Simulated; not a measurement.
# Mn3Rh3Re3, PBE: a self-consistent calculation at fixed positions

Program: an electronic-structure code (development build), plane waves with its own PAW datasets. The cell is a known structure type with other elements put in, at an estimated volume. It was generated, and needn't be a real material.

## Input

Lengths are in Å, energies in eV and positions fractional. Keys for the starting density, mixing and convergence are left out.

```yaml
crystal:
  lattice:
    - [6.205801, 0.0, 0.0]
    - [-3.1029, 5.374384, 0.0]
    - [0.0, 0.0, 3.555746]
  atoms:
    - { symbol: Mn, position: [0.58, 0.0, 0.5] }
    - { symbol: Mn, position: [0.42, 0.42, 0.5] }
    - { symbol: Mn, position: [0.0, 0.58, 0.5] }
    - { symbol: Rh, position: [0.255, 0.0, 0.0] }
    - { symbol: Rh, position: [0.745, 0.745, 0.0] }
    - { symbol: Rh, position: [0.0, 0.255, 0.0] }
    - { symbol: Re, position: [0.0, 0.0, 0.5] }
    - { symbol: Re, position: [0.3333, 0.6667, 0.0] }
    - { symbol: Re, position: [0.6667, 0.3333, 0.0] }
kpoints:
  mp_grid: { grid: [4, 4, 5], shift: [0.0, 0.0, 0.5] }
magnetization:
  spin_polarized: false
scf:
  occupations: { method: fermi_dirac, width: 0.0182 }
  lower_state_search: "off"
hamiltonian:
  pseudopotentials: { kind: paw }
  xc: pbe
basis:
  ecutwfc: 420
```

## Result

- Free energy: -63502.3962 eV per cell, -7055.8218 eV per atom (its zero depends on the PAW datasets)
- Energy extrapolated to zero smearing: -63502.3862 eV per cell
- Valence electrons: 141
- k-points at the start of the run: 21
- Spin: not polarised

Electrons near each atom are the smooth valence density's integral over a sphere (radii in Å: Mn 1.40, Rh 1.40, Re 1.40). The spheres may overlap, only waves up to 11 Å⁻¹ are summed, and the values aren't ionic charges.

| Atom | Electrons |
|---|---|
| Mn 1 | 14.90 |
| Mn 2 | 14.90 |
| Mn 3 | 14.90 |
| Rh 4 | 17.15 |
| Rh 5 | 17.15 |
| Rh 6 | 17.15 |
| Re 7 | 14.53 |
| Re 8 | 14.23 |
| Re 9 | 14.23 |

Long-wave Fourier components of the smooth valence density, as its integral over the cell times exp(-iG·r), in electrons:

| h k l | d, Å | Re | Im |
|---|---|---|---|
| 0 1 0 | 5.374 | 3.66 | 0.00 |
| 1 0 0 | 5.374 | 3.66 | 0.00 |
| 1 -1 0 | 5.374 | 3.64 | 0.00 |
| 0 0 1 | 3.556 | 11.6 | 0.00 |
| 1 1 0 | 3.103 | 0.95 | -3.40 |
| 1 -2 0 | 3.103 | 0.95 | -3.40 |
| 2 -1 0 | 3.103 | 0.95 | 3.40 |
| 0 1 1 | 2.966 | 1.46 | 0.00 |
| 0 1 -1 | 2.966 | 1.46 | 0.00 |
| 1 0 1 | 2.966 | 1.46 | 0.00 |
| 1 0 -1 | 2.966 | 1.46 | 0.00 |
| 1 -1 1 | 2.966 | 1.45 | 0.00 |
| 1 -1 -1 | 2.966 | 1.45 | 0.00 |
| 0 2 0 | 2.687 | 10.4 | 0.00 |

This state isn't known to be the ground state.
